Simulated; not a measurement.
# ZrSe2, r2SCAN: a self-consistent calculation at fixed positions

Program: an electronic-structure code (development build), plane waves with its own PAW datasets. The cell matches entry 1539555 of the Crystallography Open Database, at 1.032 times its volume per atom.

## Input

Lengths are in Å, energies in eV and positions fractional. Keys for the starting density, mixing and convergence are left out.

```yaml
crystal:
  lattice:
    - [1.918866, 3.323568, 0.0]
    - [-1.918866, 3.323568, 0.0]
    - [0.0, 0.0, 6.256775]
  atoms:
    - { symbol: Zr, position: [0.0, 0.0, 0.0] }
    - { symbol: Se, position: [0.3333, 0.3334, 0.25] }
    - { symbol: Se, position: [0.6667, 0.6666, 0.75] }
kpoints:
  mp_grid: { grid: [5, 5, 3], shift: [0.0, 0.0, 0.5] }
magnetization:
  spin_polarized: false
scf:
  occupations: { method: fermi_dirac, width: 0.0782 }
  lower_state_search: "off"
hamiltonian:
  pseudopotentials: { kind: paw }
  xc: r2scan
basis:
  ecutwfc: 500
```

## Result

- Free energy: -15155.9806 eV per cell, -5051.9935 eV per atom (its zero depends on the PAW datasets)
- Energy extrapolated to zero smearing: -15155.9803 eV per cell
- Valence electrons: 44
- k-points at the start of the run: 24
- Spin: not polarised

Electrons near each atom are the smooth valence density's integral over a sphere (radii in Å: Zr 1.40, Se 1.40). The spheres may overlap, only waves up to 11 Å⁻¹ are summed, and the values aren't ionic charges.

| Atom | Electrons |
|---|---|
| Zr 1 | 9.85 |
| Se 2 | 15.14 |
| Se 3 | 15.14 |

Long-wave Fourier components of the smooth valence density, as its integral over the cell times exp(-iG·r), in electrons:

| h k l | d, Å | Re | Im |
|---|---|---|---|
| 0 0 1 | 6.257 | 9.74 | 0.00 |
| 0 1 0 | 3.324 | -5.19 | 0.00 |
| 1 1 0 | 3.324 | -5.17 | 0.00 |
| 1 0 0 | 3.324 | -5.17 | 0.00 |
| 0 0 2 | 3.128 | -16.3 | 0.00 |
| 0 1 1 | 2.935 | -13.0 | 0.00 |
| 0 1 -1 | 2.935 | 24.2 | 0.00 |
| 1 0 1 | 2.935 | -13.0 | 0.00 |
| 1 0 -1 | 2.935 | 24.3 | 0.00 |
| 1 1 1 | 2.935 | 24.3 | 0.00 |
| 1 1 -1 | 2.935 | -13.0 | 0.00 |
| 0 1 2 | 2.278 | 12.7 | 0.00 |
| 0 1 -2 | 2.278 | 13.0 | 0.00 |
| 1 1 2 | 2.278 | 13.0 | 0.00 |

This state isn't known to be the ground state.
